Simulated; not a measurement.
# Pb2Ti2O6, PBE +U: a self-consistent calculation at fixed positions

Program: an electronic-structure code (development build), plane waves with its own PAW datasets. The cell matches entry 2107529 of the Crystallography Open Database, at 1.028 times its volume per atom.

## Input

Lengths are in Å, energies in eV and positions fractional. Keys for the starting density, mixing and convergence are left out.

```yaml
crystal:
  lattice:
    - [4.00070795, 4.00070795, 0.0]
    - [0.0, 4.00070795, 4.00070795]
    - [4.00070795, 0.0, 4.00070795]
  atoms:
    - { symbol: Pb, position: [0.0, 0.0, 0.0] }
    - { symbol: Pb, position: [0.5, 0.5, 0.5] }
    - { symbol: Ti, position: [0.25, 0.25, 0.25] }
    - { symbol: Ti, position: [0.75, 0.75, 0.75] }
    - { symbol: O, position: [0.0, 0.5, 0.0] }
    - { symbol: O, position: [0.5, 0.0, 0.5] }
    - { symbol: O, position: [0.0, 0.0, 0.5] }
    - { symbol: O, position: [0.5, 0.5, 0.0] }
    - { symbol: O, position: [0.0, 0.5, 0.5] }
    - { symbol: O, position: [0.5, 0.0, 0.0] }
kpoints:
  mp_grid: { grid: [4, 4, 4], shift: [0.0, 0.0, 0.0] }
magnetization:
  spin_polarized: false
scf:
  occupations: { method: fermi_dirac }
hamiltonian:
  pseudopotentials: { kind: paw }
  xc: pbe
  hubbard:
    projectors: all-electron-ortho-atomic
    sites: [{ species: Ti, l: d, u_eff: 3.4 }]
basis:
  ecutwfc: 420
```

## Result

- Free energy: -32218.8850 eV per cell, -3221.8885 eV per atom (its zero depends on the PAW datasets)
- Energy extrapolated to zero smearing: -32218.8850 eV per cell
- Valence electrons: 88
- k-points at the start of the run: 8
- Spin: not polarised

Electrons near each atom are the smooth valence density's integral over a sphere (radii in Å: Pb 1.40, Ti 1.40, O 0.95). The spheres may overlap, only waves up to 11 Å⁻¹ are summed, and the values aren't ionic charges.

| Atom | Electrons |
|---|---|
| Pb 1 | 11.76 |
| Pb 2 | 11.76 |
| Ti 3 | 11.55 |
| Ti 4 | 11.55 |
| O 5 | 5.68 |
| O 6 | 5.68 |
| O 7 | 5.68 |
| O 8 | 5.68 |
| O 9 | 5.68 |
| O 10 | 5.68 |

Eigenvalues of the Hubbard occupation matrices (for one spin):

- Ti 3 3d: 0.16 0.16 0.16 0.29 0.29
- Ti 4 3d: 0.16 0.16 0.16 0.29 0.29

Long-wave Fourier components of the smooth valence density, as its integral over the cell times exp(-iG·r), in electrons:

| h k l | d, Å | Re | Im |
|---|---|---|---|
| 0 1 1 | 4.001 | -8.60 | 0.00 |
| 1 0 1 | 4.001 | -8.60 | 0.00 |
| 1 1 0 | 4.001 | -8.60 | 0.00 |
| 0 1 -1 | 2.829 | 18.8 | 0.00 |
| 1 0 -1 | 2.829 | 18.8 | 0.00 |
| 1 1 2 | 2.829 | 18.8 | 0.00 |
| 1 2 1 | 2.829 | 18.8 | 0.00 |
| 1 -1 0 | 2.829 | 18.8 | 0.00 |
| 2 1 1 | 2.829 | 18.8 | 0.00 |
| 0 0 2 | 2.310 | 21.4 | 0.00 |
| 0 2 0 | 2.310 | 21.4 | 0.00 |
| 2 0 0 | 2.310 | 21.4 | 0.00 |
| 2 2 2 | 2.310 | 21.4 | 0.00 |
| 0 2 2 | 2.000 | 36.3 | 0.00 |

This state isn't known to be the ground state.
